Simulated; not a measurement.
# Ba8Al8Ge8H8, a composed functional: a self-consistent calculation at fixed positions

Program: an electronic-structure code (development build), plane waves with its own PAW datasets. The cell is strained, with displaced atoms. It was generated, and needn't be a real material.

## Input

Lengths are in Å, energies in eV and positions fractional. Keys for the starting density, mixing and convergence are left out.

```yaml
crystal:
  lattice:
    - [4.346962, 7.535948, -0.021007]
    - [-4.465604, 7.604446, -0.025106]
    - [0.004922, -0.031962, 10.71081]
  atoms:
    - { symbol: Ba, position: [0.99375, 0.002497, 0.998376] }
    - { symbol: Ba, position: [0.99961, 0.502027, 0.006963] }
    - { symbol: Ba, position: [0.500324, 0.993004, 0.995685] }
    - { symbol: Ba, position: [0.498661, 0.992741, 0.497602] }
    - { symbol: Ba, position: [0.503304, 0.498934, 0.992778] }
    - { symbol: Ba, position: [0.496523, 0.511976, 0.501434] }
    - { symbol: Ba, position: [0.997536, 0.005296, 0.487524] }
    - { symbol: Ba, position: [0.993805, 0.511362, 0.508808] }
    - { symbol: Al, position: [0.334606, 0.331328, 0.268567] }
    - { symbol: Al, position: [0.329808, 0.825578, 0.272459] }
    - { symbol: Al, position: [0.823423, 0.336779, 0.262093] }
    - { symbol: Al, position: [0.843177, 0.31972, 0.768965] }
    - { symbol: Al, position: [0.835367, 0.828597, 0.265172] }
    - { symbol: Al, position: [0.827854, 0.836633, 0.760239] }
    - { symbol: Al, position: [0.333226, 0.326839, 0.777908] }
    - { symbol: Al, position: [0.33917, 0.832213, 0.766832] }
    - { symbol: Ge, position: [0.656969, 0.173332, 0.230218] }
    - { symbol: Ge, position: [0.663528, 0.675913, 0.23562] }
    - { symbol: Ge, position: [0.175721, 0.170094, 0.243712] }
    - { symbol: Ge, position: [0.162751, 0.174597, 0.732537] }
    - { symbol: Ge, position: [0.161043, 0.660313, 0.223931] }
    - { symbol: Ge, position: [0.16275, 0.672234, 0.727705] }
    - { symbol: Ge, position: [0.657688, 0.176802, 0.735052] }
    - { symbol: Ge, position: [0.672503, 0.661822, 0.729456] }
    - { symbol: H, position: [0.821284, 0.325687, 0.425908] }
    - { symbol: H, position: [0.835642, 0.833791, 0.42991] }
    - { symbol: H, position: [0.33045, 0.333101, 0.438361] }
    - { symbol: H, position: [0.327999, 0.328021, 0.940769] }
    - { symbol: H, position: [0.336743, 0.827405, 0.429234] }
    - { symbol: H, position: [0.328545, 0.817075, 0.930399] }
    - { symbol: H, position: [0.830787, 0.33355, 0.935896] }
    - { symbol: H, position: [0.830512, 0.840292, 0.929893] }
kpoints:
  mp_grid: { grid: [3, 3, 2], shift: [0.0, 0.0, 0.0] }
magnetization:
  spin_polarized: false
scf:
  occupations: { method: fermi_dirac }
  lower_state_search: "off"
hamiltonian:
  pseudopotentials: { kind: paw }
  xc: { exchange: { rpw86: 0.24, b88: 0.76 }, correlation: lyp }
basis:
  ecutwfc: 420
```

## Result

- Free energy: -86776.4677 eV per cell, -2711.7646 eV per atom (its zero depends on the PAW datasets)
- Energy extrapolated to zero smearing: -86776.4621 eV per cell
- Valence electrons: 224
- k-points at the start of the run: 10
- Spin: not polarised

Electrons near each atom are the smooth valence density's integral over a sphere (radii in Å: Ba 1.40, Al 1.40, Ge 1.40, H 0.66). The spheres may overlap, only waves up to 11 Å⁻¹ are summed, and the values aren't ionic charges.

| Atom | Electrons |
|---|---|
| Ba 1 | 7.38 |
| Ba 2 | 7.37 |
| Ba 3 | 7.38 |
| Ba 4 | 7.39 |
| Ba 5 | 7.40 |
| Ba 6 | 7.37 |
| Ba 7 | 7.39 |
| Ba 8 | 7.36 |
| Al 9 | 2.20 |
| Al 10 | 2.20 |
| Al 11 | 2.13 |
| Al 12 | 2.18 |
| Al 13 | 2.18 |
| Al 14 | 2.13 |
| Al 15 | 2.19 |
| Al 16 | 2.15 |
| Ge 17 | 13.08 |
| Ge 18 | 13.09 |
| Ge 19 | 13.05 |
| Ge 20 | 13.11 |
| Ge 21 | 13.09 |
| Ge 22 | 13.04 |
| Ge 23 | 13.09 |
| Ge 24 | 13.08 |
| H 25 | 0.71 |
| H 26 | 0.71 |
| H 27 | 0.69 |
| H 28 | 0.71 |
| H 29 | 0.73 |
| H 30 | 0.71 |
| H 31 | 0.71 |
| H 32 | 0.70 |

Long-wave Fourier components of the smooth valence density, as its integral over the cell times exp(-iG·r), in electrons:

| h k l | d, Å | Re | Im |
|---|---|---|---|
| 0 0 1 | 10.711 | -0.60 | -0.05 |
| 0 1 0 | 7.668 | -1.65 | 0.51 |
| 1 1 0 | 7.569 | -2.29 | 0.74 |
| 1 0 0 | 7.564 | -0.95 | 0.28 |
| 0 1 -1 | 6.246 | -0.65 | 0.26 |
| 0 1 1 | 6.224 | 0.12 | -2.17 |
| 1 1 -1 | 6.199 | -0.38 | 0.69 |
| 1 0 -1 | 6.186 | 0.50 | 0.01 |
| 1 0 1 | 6.172 | -1.02 | 1.23 |
| 1 1 1 | 6.164 | 1.93 | 4.12 |
| 0 0 2 | 5.355 | -51.0 | -12.1 |
| 1 2 0 | 4.409 | 0.12 | -1.66 |
| 1 -1 0 | 4.406 | 0.09 | -1.65 |
| 0 1 -2 | 4.398 | -2.07 | -1.92 |

This state isn't known to be the ground state.
